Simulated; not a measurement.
# N2Au2O2C2, a composed functional: a self-consistent calculation at fixed positions

Program: an electronic-structure code (development build), plane waves with its own PAW datasets. The cell is a known structure type with other elements put in, at an estimated volume. It was generated, and needn't be a real material.

## Input

Lengths are in Å, energies in eV and positions fractional. Keys for the starting density, mixing and convergence are left out.

```yaml
crystal:
  lattice:
    - [5.395532, 0.0, 0.0]
    - [0.0, 6.281807, 0.0]
    - [0.0, 0.0, 3.367648]
  atoms:
    - { symbol: "N", position: [0.7865, 0.25, 0.2211] }
    - { symbol: "N", position: [0.2135, 0.75, 0.7789] }
    - { symbol: Au, position: [0.0, 0.0, 0.0] }
    - { symbol: Au, position: [0.0, 0.5, 0.0] }
    - { symbol: O, position: [0.3772, 0.25, 0.4415] }
    - { symbol: O, position: [0.6228, 0.75, 0.5585] }
    - { symbol: C, position: [0.5792, 0.25, 0.3259] }
    - { symbol: C, position: [0.4208, 0.75, 0.6741] }
kpoints:
  mp_grid: { grid: [2, 2, 4], shift: [0, 0, 0] }
magnetization:
  spin_polarized: false
scf:
  occupations: { method: gaussian, width: 0.0147 }
hamiltonian:
  pseudopotentials: { kind: paw }
  xc: { exchange: pbesol, correlation: pbesol, exx: { coeff: 0.403 } }
basis:
  ecutwfc: 420
```

## Result

The hybrid ran on the mesh above. Its free energy and density were then corrected to a 4×3×5 mesh, by adding the change that a PBEsol run showed between the two meshes.

- Free energy: -28524.4642 eV per cell, -3565.5580 eV per atom (its zero depends on the PAW datasets)
- Valence electrons: 68
- k-points at the start of the run: 12
- Spin: not polarised

Electrons near each atom are the smooth valence density's integral over a sphere (radii in Å: N 1.02, Au 1.40, O 0.95, C 1.06). The spheres may overlap, only waves up to 11 Å⁻¹ are summed, and the values aren't ionic charges.

| Atom | Electrons |
|---|---|
| N 1 | 5.54 |
| N 2 | 5.54 |
| Au 3 | 17.87 |
| Au 4 | 17.87 |
| O 5 | 6.07 |
| O 6 | 6.07 |
| C 7 | 5.83 |
| C 8 | 5.83 |

Long-wave Fourier components of the smooth valence density, as its integral over the cell times exp(-iG·r), in electrons:

| h k l | d, Å | Re | Im |
|---|---|---|---|
| 1 0 0 | 5.396 | 21.0 | 0.00 |
| 1 1 0 | 4.093 | 3.34 | 0.00 |
| 1 -1 0 | 4.093 | -3.34 | 0.00 |
| 0 0 1 | 3.368 | 16.0 | 0.00 |
| 0 2 0 | 3.141 | 3.89 | 0.00 |
| 0 1 1 | 2.968 | -13.3 | 0.00 |
| 0 1 -1 | 2.968 | 13.3 | 0.00 |
| 1 0 1 | 2.857 | 35.7 | 0.00 |
| 1 0 -1 | 2.857 | 24.2 | 0.00 |
| 1 2 0 | 2.715 | 29.3 | 0.00 |
| 1 -2 0 | 2.715 | 29.3 | 0.00 |
| 2 0 0 | 2.698 | 17.6 | 0.00 |
| 1 1 1 | 2.600 | 8.94 | 0.00 |
| 1 1 -1 | 2.600 | 1.87 | 0.00 |

This state isn't known to be the ground state.
